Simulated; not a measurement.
# Ag4Be8, r2SCAN: a self-consistent calculation at fixed positions

Program: an electronic-structure code (development build), plane waves with its own PAW datasets. The cell is a slab in vacuum. It was generated, and needn't be a real material.

## Input

Lengths are in Å, energies in eV and positions fractional. Keys for the starting density, mixing and convergence are left out.

```yaml
crystal:
  lattice:
    - [4.396617, 0.0, 0.0]
    - [2.204889, 3.826224, 0.0]
    - [0.0, 0.0, 22.89236253]
  atoms:
    - { symbol: Ag, position: [0.044306, 0.047161, 0.37130287] }
    - { symbol: Ag, position: [0.397856, 0.393274, 0.52921374] }
    - { symbol: Ag, position: [0.370734, 0.427897, 0.41209157] }
    - { symbol: Ag, position: [0.740592, 0.721784, 0.56739872] }
    - { symbol: Be, position: [0.883119, 0.907956, 0.46948473] }
    - { symbol: Be, position: [0.222293, 0.226515, 0.62645252] }
    - { symbol: Be, position: [0.70941, 0.73029, 0.38599968] }
    - { symbol: Be, position: [0.064118, 0.063149, 0.54716796] }
    - { symbol: Be, position: [0.90371, 0.374364, 0.47153121] }
    - { symbol: Be, position: [0.219018, 0.720559, 0.62774493] }
    - { symbol: Be, position: [0.408112, 0.892969, 0.46499683] }
    - { symbol: Be, position: [0.739119, 0.226818, 0.62869713] }
kpoints:
  mp_grid: { grid: [5, 5, 1], shift: [0.5, 0.5, 0.0] }
magnetization:
  spin_polarized: false
scf:
  occupations: { method: methfessel_paxton, width: 0.0263 }
  lower_state_search: "off"
hamiltonian:
  pseudopotentials: { kind: paw }
  xc: r2scan
efield:
  axis: 3
  dipole_correction: true
basis:
  ecutwfc: 500
```

## Result

- Free energy: -31157.4495 eV per cell, -2596.4541 eV per atom (its zero depends on the PAW datasets)
- Energy extrapolated to zero smearing: -31157.4492 eV per cell
- Valence electrons: 92
- k-points at the start of the run: 13
- Spin: not polarised

Electrons near each atom are the smooth valence density's integral over a sphere (radii in Å: Ag 1.40, Be 1.31). The spheres may overlap, only waves up to 11 Å⁻¹ are summed, and the values aren't ionic charges.

| Atom | Electrons |
|---|---|
| Ag 1 | 18.21 |
| Ag 2 | 18.46 |
| Ag 3 | 18.39 |
| Ag 4 | 18.41 |
| Be 5 | 2.29 |
| Be 6 | 1.98 |
| Be 7 | 1.83 |
| Be 8 | 2.27 |
| Be 9 | 2.27 |
| Be 10 | 1.93 |
| Be 11 | 2.28 |
| Be 12 | 1.92 |

Long-wave Fourier components of the smooth valence density, as its integral over the cell times exp(-iG·r), in electrons:

| h k l | d, Å | Re | Im |
|---|---|---|---|
| 0 0 1 | 22.892 | -77.9 | -9.97 |
| 0 0 2 | 11.446 | 43.4 | 11.8 |
| 0 0 3 | 7.631 | -6.04 | -2.66 |
| 0 0 4 | 5.723 | -18.4 | -13.5 |
| 0 0 5 | 4.579 | 24.3 | 28.4 |
| 0 1 0 | 3.826 | -11.5 | -5.36 |
| 0 0 6 | 3.815 | -17.1 | -34.4 |
| 1 1 0 | 3.815 | 6.66 | 15.0 |
| 1 0 0 | 3.809 | -6.95 | -8.54 |
| 0 1 1 | 3.774 | 4.20 | -2.00 |
| 0 1 -1 | 3.774 | 22.5 | 10.2 |
| 1 1 1 | 3.763 | -3.26 | -30.2 |
| 1 1 -1 | 3.763 | -3.36 | -0.59 |
| 1 0 1 | 3.758 | -1.85 | -0.04 |

This state isn't known to be the ground state.
